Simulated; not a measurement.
# Sn2Y2Pd2, HSE06: a self-consistent calculation at fixed positions

Program: an electronic-structure code (development build), plane waves with its own PAW datasets. The cell is a known structure type with other elements put in, then strained and with its atoms displaced. It was generated, and needn't be a real material.

## Input

Lengths are in Å, energies in eV and positions fractional. Keys for the starting density, mixing and convergence are left out.

```yaml
crystal:
  lattice:
    - [2.397104, 4.080657, -0.013082]
    - [-2.307819, 4.029108, -0.014422]
    - [0.002131, -0.025255, 7.356]
  atoms:
    - { symbol: Sn, position: [0.663949, 0.646694, 0.489637] }
    - { symbol: Sn, position: [0.378011, 0.289488, 0.973132] }
    - { symbol: "Y", position: [0.010847, 0.950841, 0.233923] }
    - { symbol: "Y", position: [0.973467, 0.958622, 0.733443] }
    - { symbol: Pd, position: [0.667232, 0.640343, 0.077266], spin: 1.0 }
    - { symbol: Pd, position: [0.320769, 0.360764, 0.550945], spin: 1.0 }
kpoints:
  mp_grid: { grid: [3, 3, 1], shift: [0, 0, 0] }
magnetization:
  spin_polarized: true
scf:
  occupations: { method: fermi_dirac, width: 0.1125 }
hamiltonian:
  pseudopotentials: { kind: paw }
  xc: hse06
basis:
  ecutwfc: 420
```

## Result

The hybrid ran on the mesh above. Its free energy and density were then corrected to a 5×5×3 mesh, by adding the change that a PBE run showed between the two meshes.

- Free energy: -33715.3046 eV per cell, -5619.2174 eV per atom (its zero depends on the PAW datasets)
- Valence electrons: 86
- k-points at the start of the run: 5
- Spin: collinear, with every site's spin moment under 0.01 μB

Electrons near each atom are the smooth valence density's integral over a sphere (radii in Å: Sn 1.40, Y 1.40, Pd 1.40). The spheres may overlap, only waves up to 11 Å⁻¹ are summed, and the values aren't ionic charges.

| Atom | Electrons |
|---|---|
| Sn 1 | 12.38 |
| Sn 2 | 12.34 |
| Y 3 | 8.77 |
| Y 4 | 8.81 |
| Pd 5 | 17.38 |
| Pd 6 | 17.41 |

Long-wave Fourier components of the smooth valence density, as its integral over the cell times exp(-iG·r), in electrons:

| h k l | d, Å | Re | Im |
|---|---|---|---|
| 0 0 1 | 7.356 | -1.25 | -1.24 |
| 1 0 0 | 4.108 | -12.0 | 1.88 |
| 1 1 0 | 4.054 | -6.70 | 3.59 |
| 0 1 0 | 4.031 | -13.4 | 2.23 |
| 0 0 2 | 3.678 | 24.3 | -17.4 |
| 1 0 -1 | 3.591 | -11.6 | 6.52 |
| 1 0 1 | 3.582 | 7.01 | 7.30 |
| 1 1 -1 | 3.561 | 12.6 | -5.32 |
| 0 1 -1 | 3.541 | -6.25 | 0.95 |
| 1 1 1 | 3.540 | -12.5 | -6.22 |
| 0 1 1 | 3.529 | 14.1 | 3.55 |
| 1 0 -2 | 2.744 | -27.6 | -4.49 |
| 1 0 2 | 2.736 | -21.7 | 1.48 |
| 1 1 -2 | 2.733 | -17.4 | -3.93 |

This state isn't known to be the ground state.
